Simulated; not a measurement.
# Nb5O9Ba2, r2SCAN: a self-consistent calculation at fixed positions

Program: an electronic-structure code (development build), plane waves with its own PAW datasets. The cell matches entry 1530854 of the Crystallography Open Database, at 0.984 times its volume per atom.

## Input

Lengths are in Å, energies in eV and positions fractional. Keys for the starting density, mixing and convergence are left out.

```yaml
crystal:
  lattice:
    - [4.14686417, 0.0, 0.0]
    - [0.0, 4.14686417, 0.0]
    - [0.0, 0.0, 12.16132365]
  atoms:
    - { symbol: Nb, position: [0.0, 0.5, 0.5] }
    - { symbol: Nb, position: [0.5, 0.0, 0.5] }
    - { symbol: O, position: [0.0, 0.0, 0.5] }
    - { symbol: O, position: [0.5, 0.5, 0.153] }
    - { symbol: O, position: [0.5, 0.5, 0.847] }
    - { symbol: Ba, position: [0.0, 0.0, 0.1636] }
    - { symbol: Ba, position: [0.0, 0.0, 0.8364] }
    - { symbol: Nb, position: [0.5, 0.5, 0.3296] }
    - { symbol: Nb, position: [0.5, 0.5, 0.6704] }
    - { symbol: Nb, position: [0.5, 0.5, 0.0] }
    - { symbol: O, position: [0.5, 0.0, 0.0] }
    - { symbol: O, position: [0.0, 0.5, 0.0] }
    - { symbol: O, position: [0.5, 0.0, 0.306] }
    - { symbol: O, position: [0.0, 0.5, 0.306] }
    - { symbol: O, position: [0.5, 0.0, 0.694] }
    - { symbol: O, position: [0.0, 0.5, 0.694] }
kpoints:
  mp_grid: { grid: [4, 4, 2], shift: [0.0, 0.0, 0.5] }
magnetization:
  spin_polarized: false
scf:
  occupations: { method: fermi_dirac }
  lower_state_search: "off"
hamiltonian:
  pseudopotentials: { kind: paw }
  xc: r2scan
basis:
  ecutwfc: 500
```

## Result

- Free energy: -39884.5220 eV per cell, -2492.7826 eV per atom (its zero depends on the PAW datasets)
- Energy extrapolated to zero smearing: -39884.4642 eV per cell
- Valence electrons: 139
- k-points at the start of the run: 6
- Spin: not polarised

Electrons near each atom are the smooth valence density's integral over a sphere (radii in Å: Nb 1.40, O 0.95, Ba 1.40). The spheres may overlap, only waves up to 11 Å⁻¹ are summed, and the values aren't ionic charges.

| Atom | Electrons |
|---|---|
| Nb 1 | 11.58 |
| Nb 2 | 11.58 |
| O 3 | 5.86 |
| O 4 | 5.83 |
| O 5 | 5.83 |
| Ba 6 | 7.43 |
| Ba 7 | 7.43 |
| Nb 8 | 11.62 |
| Nb 9 | 11.62 |
| Nb 10 | 12.16 |
| O 11 | 5.77 |
| O 12 | 5.77 |
| O 13 | 5.76 |
| O 14 | 5.76 |
| O 15 | 5.76 |
| O 16 | 5.76 |

Long-wave Fourier components of the smooth valence density, as its integral over the cell times exp(-iG·r), in electrons:

| h k l | d, Å | Re | Im |
|---|---|---|---|
| 0 0 1 | 12.161 | -10.2 | 0.00 |
| 0 0 2 | 6.081 | 9.78 | 0.00 |
| 0 1 0 | 4.147 | -21.3 | 0.00 |
| 1 0 0 | 4.147 | -21.3 | 0.00 |
| 0 0 3 | 4.054 | 10.7 | 0.00 |
| 0 1 1 | 3.925 | -5.50 | 0.00 |
| 0 1 -1 | 3.925 | -5.50 | 0.00 |
| 1 0 1 | 3.925 | -5.50 | 0.00 |
| 1 0 -1 | 3.925 | -5.50 | 0.00 |
| 0 1 2 | 3.426 | 4.42 | 0.00 |
| 0 1 -2 | 3.426 | 4.42 | 0.00 |
| 1 0 2 | 3.426 | 4.42 | 0.00 |
| 1 0 -2 | 3.426 | 4.42 | 0.00 |
| 0 0 4 | 3.040 | 20.6 | 0.00 |

This state isn't known to be the ground state.
